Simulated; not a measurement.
# Pr4Au2P4N2, PBE: a self-consistent calculation at fixed positions

Program: an electronic-structure code (development build), plane waves with its own PAW datasets. The cell is disordered. It was generated, and needn't be a real material.

## Input

Lengths are in Å, energies in eV and positions fractional. Keys for the starting density, mixing and convergence are left out.

```yaml
crystal:
  lattice:
    - [6.469393, 0.121181, 1.402048]
    - [1.407557, 6.08268, -0.046807]
    - [-0.172557, 1.170292, 6.741719]
  atoms:
    - { symbol: Pr, position: [0.323144, 0.083917, 0.591585] }
    - { symbol: Pr, position: [0.961425, 0.764138, 0.608161] }
    - { symbol: Pr, position: [0.867871, 0.995431, 0.11982] }
    - { symbol: Pr, position: [0.815124, 0.323596, 0.482267] }
    - { symbol: Au, position: [0.577276, 0.845796, 0.918996] }
    - { symbol: Au, position: [0.235057, 0.482167, 0.287492] }
    - { symbol: P, position: [0.256433, 0.728934, 0.978125] }
    - { symbol: P, position: [0.652851, 0.459544, 0.087671] }
    - { symbol: P, position: [0.395055, 0.243529, 0.946688] }
    - { symbol: P, position: [0.379335, 0.512194, 0.646106] }
    - { symbol: "N", position: [0.586825, 0.717428, 0.510621] }
    - { symbol: "N", position: [0.062962, 0.336674, 0.978025] }
kpoints:
  mp_grid: { grid: [3, 3, 3], shift: [0.0, 0.5, 0.0] }
magnetization:
  spin_polarized: false
scf:
  occupations: { method: fermi_dirac }
  lower_state_search: "off"
hamiltonian:
  pseudopotentials: { kind: paw }
  xc: pbe
basis:
  ecutwfc: 420
```

## Result

- Free energy: -57825.0615 eV per cell, -4818.7551 eV per atom (its zero depends on the PAW datasets)
- Energy extrapolated to zero smearing: -57824.2281 eV per cell
- Valence electrons: 120
- k-points at the start of the run: 14
- Spin: not polarised

Electrons near each atom are the smooth valence density's integral over a sphere (radii in Å: Pr 1.40, Au 1.40, P 1.39, N 1.02). The spheres may overlap, only waves up to 11 Å⁻¹ are summed, and the values aren't ionic charges.

| Atom | Electrons |
|---|---|
| Pr 1 | 10.46 |
| Pr 2 | 10.47 |
| Pr 3 | 10.43 |
| Pr 4 | 10.47 |
| Au 5 | 18.07 |
| Au 6 | 17.90 |
| P 7 | 4.63 |
| P 8 | 4.29 |
| P 9 | 4.43 |
| P 10 | 4.51 |
| N 11 | 4.55 |
| N 12 | 4.41 |

Long-wave Fourier components of the smooth valence density, as its integral over the cell times exp(-iG·r), in electrons:

| h k l | d, Å | Re | Im |
|---|---|---|---|
| 0 0 1 | 6.680 | -0.26 | -0.34 |
| 1 0 0 | 6.353 | -4.74 | -3.79 |
| 0 1 0 | 6.027 | -3.10 | 7.95 |
| 1 0 1 | 5.013 | -15.7 | -4.66 |
| 1 1 0 | 4.931 | -12.8 | 8.11 |
| 0 1 1 | 4.753 | 0.75 | 25.0 |
| 1 1 1 | 4.452 | 10.3 | -12.7 |
| 1 0 -1 | 4.280 | -3.22 | 16.2 |
| 0 1 -1 | 4.240 | 22.6 | -9.03 |
| 1 -1 0 | 3.969 | 3.10 | 23.2 |
| 1 1 -1 | 3.612 | -19.8 | 10.4 |
| 1 -1 1 | 3.446 | 16.7 | 18.5 |
| 1 -1 -1 | 3.378 | -12.4 | 19.6 |
| 0 0 2 | 3.340 | 17.4 | -1.96 |

This state isn't known to be the ground state.
